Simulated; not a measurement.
# Cu4Nd4Mg2, PBE: a self-consistent calculation at fixed positions

Program: an electronic-structure code (development build), plane waves with its own PAW datasets. The cell is strained, with displaced atoms. It was generated, and needn't be a real material.

## Input

Lengths are in Å, energies in eV and positions fractional. Keys for the starting density, mixing and convergence are left out.

```yaml
crystal:
  lattice:
    - [8.03935, -0.140003, -0.080276]
    - [-0.140003, 8.126133, -0.042905]
    - [-0.039611, -0.021171, 3.940433]
  atoms:
    - { symbol: Cu, position: [0.377393, 0.87156, 0.00534] }
    - { symbol: Cu, position: [0.128268, 0.378479, 0.019701] }
    - { symbol: Cu, position: [0.618285, 0.127519, 0.989474] }
    - { symbol: Cu, position: [0.88295, 0.622569, 0.983384] }
    - { symbol: Nd, position: [0.154847, 0.669655, 0.464788] }
    - { symbol: Nd, position: [0.32964, 0.180576, 0.473883] }
    - { symbol: Nd, position: [0.82236, 0.337964, 0.490765] }
    - { symbol: Nd, position: [0.679148, 0.815108, 0.526158] }
    - { symbol: Mg, position: [0.983961, 0.01827, 0.005877] }
    - { symbol: Mg, position: [0.490418, 0.506373, 0.995634] }
kpoints:
  mp_grid: { grid: [3, 3, 5], shift: [0.5, 0.5, 0.0] }
magnetization:
  spin_polarized: false
scf:
  occupations: { method: fermi_dirac }
  lower_state_search: "off"
hamiltonian:
  pseudopotentials: { kind: paw }
  xc: pbe
basis:
  ecutwfc: 420
```

## Result

- Free energy: -59666.9458 eV per cell, -5966.6946 eV per atom (its zero depends on the PAW datasets)
- Energy extrapolated to zero smearing: -59665.6375 eV per cell
- Valence electrons: 152
- k-points at the start of the run: 23
- Spin: not polarised

Electrons near each atom are the smooth valence density's integral over a sphere (radii in Å: Cu 1.40, Nd 1.40, Mg 1.40). The spheres may overlap, only waves up to 11 Å⁻¹ are summed, and the values aren't ionic charges.

| Atom | Electrons |
|---|---|
| Cu 1 | 18.31 |
| Cu 2 | 18.38 |
| Cu 3 | 18.34 |
| Cu 4 | 18.43 |
| Nd 5 | 11.49 |
| Nd 6 | 11.48 |
| Nd 7 | 11.50 |
| Nd 8 | 11.48 |
| Mg 9 | 8.80 |
| Mg 10 | 8.83 |

Long-wave Fourier components of the smooth valence density, as its integral over the cell times exp(-iG·r), in electrons:

| h k l | d, Å | Re | Im |
|---|---|---|---|
| 0 1 0 | 8.122 | -3.37 | -0.10 |
| 1 0 0 | 8.034 | 0.74 | 0.30 |
| 1 -1 0 | 5.814 | -27.0 | -0.23 |
| 1 1 0 | 5.615 | -28.7 | 2.23 |
| 0 2 0 | 4.061 | -4.69 | -2.39 |
| 2 0 0 | 4.017 | -0.32 | 1.88 |
| 0 0 1 | 3.940 | 46.1 | -2.29 |
| 1 -2 0 | 3.676 | -18.4 | 2.00 |
| 2 -1 0 | 3.652 | 21.0 | 0.06 |
| 1 2 0 | 3.575 | 23.3 | -1.72 |
| 1 0 -1 | 3.566 | 5.68 | 0.42 |
| 0 1 -1 | 3.560 | 3.36 | -1.66 |
| 2 1 0 | 3.552 | -20.0 | 2.61 |
| 0 1 1 | 3.529 | -1.89 | 0.64 |

This state isn't known to be the ground state.
